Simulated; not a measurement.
# ScV2O8K3, a composed functional: a self-consistent calculation at fixed positions

Program: an electronic-structure code (development build), plane waves with its own PAW datasets. The cell is strained, with displaced atoms. It was generated, and needn't be a real material.

## Input

Lengths are in Å, energies in eV and positions fractional. Keys for the starting density, mixing and convergence are left out.

```yaml
crystal:
  lattice:
    - [5.78588192, -0.0605917, 0.08201582]
    - [-2.94541495, 4.78110087, -0.00480404]
    - [0.10635959, 0.05421296, 7.5846723]
  atoms:
    - { symbol: Sc, position: [0.00448037, 0.01841225, 0.5039677] }
    - { symbol: V, position: [0.68508661, 0.36240083, 0.73556001] }
    - { symbol: V, position: [0.32018949, 0.65784545, 0.26255444] }
    - { symbol: O, position: [0.68069326, 0.34743, 0.96275322] }
    - { symbol: O, position: [0.33908309, 0.67232513, 0.0387552] }
    - { symbol: O, position: [0.34188011, 0.16079422, 0.67096624] }
    - { symbol: O, position: [0.82370599, 0.16172253, 0.67365544] }
    - { symbol: O, position: [0.84256372, 0.66210726, 0.66552058] }
    - { symbol: O, position: [0.18682953, 0.35298723, 0.30973329] }
    - { symbol: O, position: [0.15808805, 0.83631462, 0.3276261] }
    - { symbol: O, position: [0.66930932, 0.84298026, 0.34605155] }
    - { symbol: K, position: [0.67619188, 0.33986633, 0.31450071] }
    - { symbol: K, position: [0.33071886, 0.64138829, 0.70066936] }
    - { symbol: K, position: [0.00325587, 0.99640194, 0.98840401] }
kpoints:
  mp_grid: { grid: [4, 4, 3], shift: [0.5, 0.0, 0.5] }
magnetization:
  spin_polarized: false
scf:
  occupations: { method: fermi_dirac, width: 0.0469 }
  lower_state_search: "off"
hamiltonian:
  pseudopotentials: { kind: paw }
  xc: { exchange: { rpbe: 0.38, b88: 0.62 }, correlation: pbe }
basis:
  ecutwfc: 420
```

## Result

- Free energy: -17166.4681 eV per cell, -1226.1763 eV per atom (its zero depends on the PAW datasets)
- Energy extrapolated to zero smearing: -17166.4681 eV per cell
- Valence electrons: 112
- k-points at the start of the run: 24
- Spin: not polarised

Electrons near each atom are the smooth valence density's integral over a sphere (radii in Å: Sc 1.40, V 1.40, O 0.95, K 1.40). The spheres may overlap, only waves up to 11 Å⁻¹ are summed, and the values aren't ionic charges.

| Atom | Electrons |
|---|---|
| Sc 1 | 10.02 |
| V 2 | 15.45 |
| V 3 | 15.42 |
| O 4 | 5.63 |
| O 5 | 5.67 |
| O 6 | 5.73 |
| O 7 | 5.76 |
| O 8 | 6.01 |
| O 9 | 6.03 |
| O 10 | 5.73 |
| O 11 | 5.70 |
| K 12 | 7.90 |
| K 13 | 7.91 |
| K 14 | 7.81 |

Long-wave Fourier components of the smooth valence density, as its integral over the cell times exp(-iG·r), in electrons:

| h k l | d, Å | Re | Im |
|---|---|---|---|
| 0 0 1 | 7.582 | -14.5 | 0.94 |
| 1 -1 0 | 4.988 | -1.90 | -0.18 |
| 1 0 0 | 4.893 | -0.19 | 0.31 |
| 0 1 0 | 4.750 | -5.41 | 0.17 |
| 1 -1 1 | 4.199 | 11.0 | 1.27 |
| 1 0 1 | 4.172 | -23.5 | -0.85 |
| 1 -1 -1 | 4.136 | -22.7 | -1.18 |
| 0 1 1 | 4.053 | 9.74 | 0.39 |
| 1 0 -1 | 4.052 | 12.6 | -1.85 |
| 0 1 -1 | 3.998 | -22.0 | 1.25 |
| 0 0 2 | 3.791 | -21.7 | 0.67 |
| 1 0 2 | 3.044 | 13.5 | 2.05 |
| 1 -1 2 | 3.042 | 16.9 | 0.00 |
| 1 -1 -2 | 2.994 | 16.1 | -0.34 |

This state isn't known to be the ground state.
